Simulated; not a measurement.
# RhO, a composed functional: a self-consistent calculation at fixed positions

Program: an electronic-structure code (development build), plane waves with its own PAW datasets. The system is an isolated atom, molecule or cluster in a periodic box.

## Input

Lengths are in Å, energies in eV and positions fractional. Keys for the starting density, mixing and convergence are left out.

```yaml
crystal:
  lattice:
    - [9.658717, 0.0, 0.0]
    - [0.0, 10.102488, 0.0]
    - [0.0, 0.0, 11.08168]
  atoms:
    - { symbol: Rh, position: [0.371093, 0.212385, 0.697479] }
    - { symbol: O, position: [0.253067, 0.052529, 0.633147] }
kpoints:
  mp_grid: { grid: [1, 1, 1], shift: [0.0, 0.0, 0.0] }
magnetization:
  spin_polarized: false
scf:
  occupations: { method: fermi_dirac }
  lower_state_search: "off"
hamiltonian:
  pseudopotentials: { kind: paw }
  xc: { exchange: { b88: 0.11, slater: 0.89 }, correlation: pbe }
basis:
  ecutwfc: 420
```

## Result

- Free energy: -6788.0324 eV per cell, -3394.0162 eV per atom (its zero depends on the PAW datasets)
- Energy extrapolated to zero smearing: -6787.7963 eV per cell
- Valence electrons: 23
- k-points at the start of the run: 1
- Spin: not polarised

Electrons near each atom are the smooth valence density's integral over a sphere (radii in Å: Rh 1.40, O 0.95). The spheres may overlap, only waves up to 11 Å⁻¹ are summed, and the values aren't ionic charges.

| Atom | Electrons |
|---|---|
| Rh 1 | 15.70 |
| O 2 | 5.23 |

Long-wave Fourier components of the smooth valence density, as its integral over the cell times exp(-iG·r), in electrons:

| h k l | d, Å | Re | Im |
|---|---|---|---|
| 0 0 1 | 11.082 | -9.36 | 19.7 |
| 0 1 0 | 10.102 | 9.61 | -17.5 |
| 1 0 0 | 9.659 | -11.0 | -17.6 |
| 0 1 1 | 7.466 | 10.6 | 13.8 |
| 0 1 -1 | 7.466 | -20.5 | -1.49 |
| 1 0 1 | 7.281 | 18.4 | -2.44 |
| 1 0 -1 | 7.281 | -11.4 | 17.6 |
| 1 1 0 | 6.981 | -15.3 | 1.99 |
| 1 -1 0 | 6.981 | 10.0 | -18.4 |
| 1 1 1 | 5.907 | 2.59 | -12.4 |
| 1 1 -1 | 5.907 | 8.36 | 14.8 |
| 1 -1 1 | 5.907 | 11.9 | 16.5 |
| 1 -1 -1 | 5.907 | -19.4 | -1.15 |
| 0 0 2 | 5.541 | -11.9 | -14.5 |

This state isn't known to be the ground state.
